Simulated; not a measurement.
# Bi2Cl4Cu2S2, r2SCAN: a self-consistent calculation at fixed positions

Program: an electronic-structure code (development build), plane waves with its own PAW datasets. The cell is strained, with displaced atoms. It was generated, and needn't be a real material.

## Input

Lengths are in Å, energies in eV and positions fractional. Keys for the starting density, mixing and convergence are left out.

```yaml
crystal:
  lattice:
    - [4.025922, 0.128381, -0.064309]
    - [1.806174, -6.252683, -0.044609]
    - [0.139295, -0.016748, -8.830329]
  atoms:
    - { symbol: Bi, position: [0.31564, 0.404158, 0.754925] }
    - { symbol: Bi, position: [0.710722, 0.588281, 0.24631] }
    - { symbol: Cl, position: [0.357747, 0.272763, 0.443973] }
    - { symbol: Cl, position: [0.639467, 0.697475, 0.938706] }
    - { symbol: Cl, position: [0.626542, 0.711428, 0.564588] }
    - { symbol: Cl, position: [0.345765, 0.28603, 0.052941] }
    - { symbol: Cu, position: [0.968611, 0.009337, 0.501414] }
    - { symbol: Cu, position: [0.004873, 0.981322, 0.996541] }
    - { symbol: S, position: [0.929468, 0.122185, 0.748368] }
    - { symbol: S, position: [0.09771, 0.843464, 0.26128] }
kpoints:
  mp_grid: { grid: [5, 3, 2], shift: [0.5, 0.5, 0.5] }
magnetization:
  spin_polarized: false
scf:
  occupations: { method: fermi_dirac }
  lower_state_search: "off"
hamiltonian:
  pseudopotentials: { kind: paw }
  xc: r2scan
basis:
  ecutwfc: 500
```

## Result

- Free energy: -44237.1749 eV per cell, -4423.7175 eV per atom (its zero depends on the PAW datasets)
- Energy extrapolated to zero smearing: -44237.1725 eV per cell
- Valence electrons: 108
- k-points at the start of the run: 15
- Spin: not polarised

Electrons near each atom are the smooth valence density's integral over a sphere (radii in Å: Bi 1.40, Cl 1.28, Cu 1.40, S 1.32). The spheres may overlap, only waves up to 11 Å⁻¹ are summed, and the values aren't ionic charges.

| Atom | Electrons |
|---|---|
| Bi 1 | 12.54 |
| Bi 2 | 12.60 |
| Cl 3 | 6.21 |
| Cl 4 | 6.21 |
| Cl 5 | 6.20 |
| Cl 6 | 6.21 |
| Cu 7 | 18.35 |
| Cu 8 | 18.22 |
| S 9 | 5.37 |
| S 10 | 5.40 |

Long-wave Fourier components of the smooth valence density, as its integral over the cell times exp(-iG·r), in electrons:

| h k l | d, Å | Re | Im |
|---|---|---|---|
| 0 0 1 | 8.827 | 0.35 | 1.24 |
| 0 1 0 | 6.307 | 15.2 | 0.92 |
| 0 1 1 | 5.145 | 9.95 | 3.72 |
| 0 1 -1 | 5.119 | -13.3 | 1.56 |
| 0 0 2 | 4.413 | 19.0 | 1.07 |
| 1 0 0 | 3.902 | 20.0 | 2.05 |
| 1 1 0 | 3.759 | 22.7 | 2.92 |
| 0 1 2 | 3.625 | 39.8 | 0.58 |
| 1 0 1 | 3.608 | 9.44 | -4.60 |
| 0 1 -2 | 3.607 | 38.9 | -0.39 |
| 1 0 -1 | 3.531 | -8.60 | -2.27 |
| 1 1 1 | 3.498 | -10.6 | 0.97 |
| 1 1 -1 | 3.420 | 9.93 | -2.52 |
| 0 2 0 | 3.154 | 21.6 | 0.44 |

This state isn't known to be the ground state.
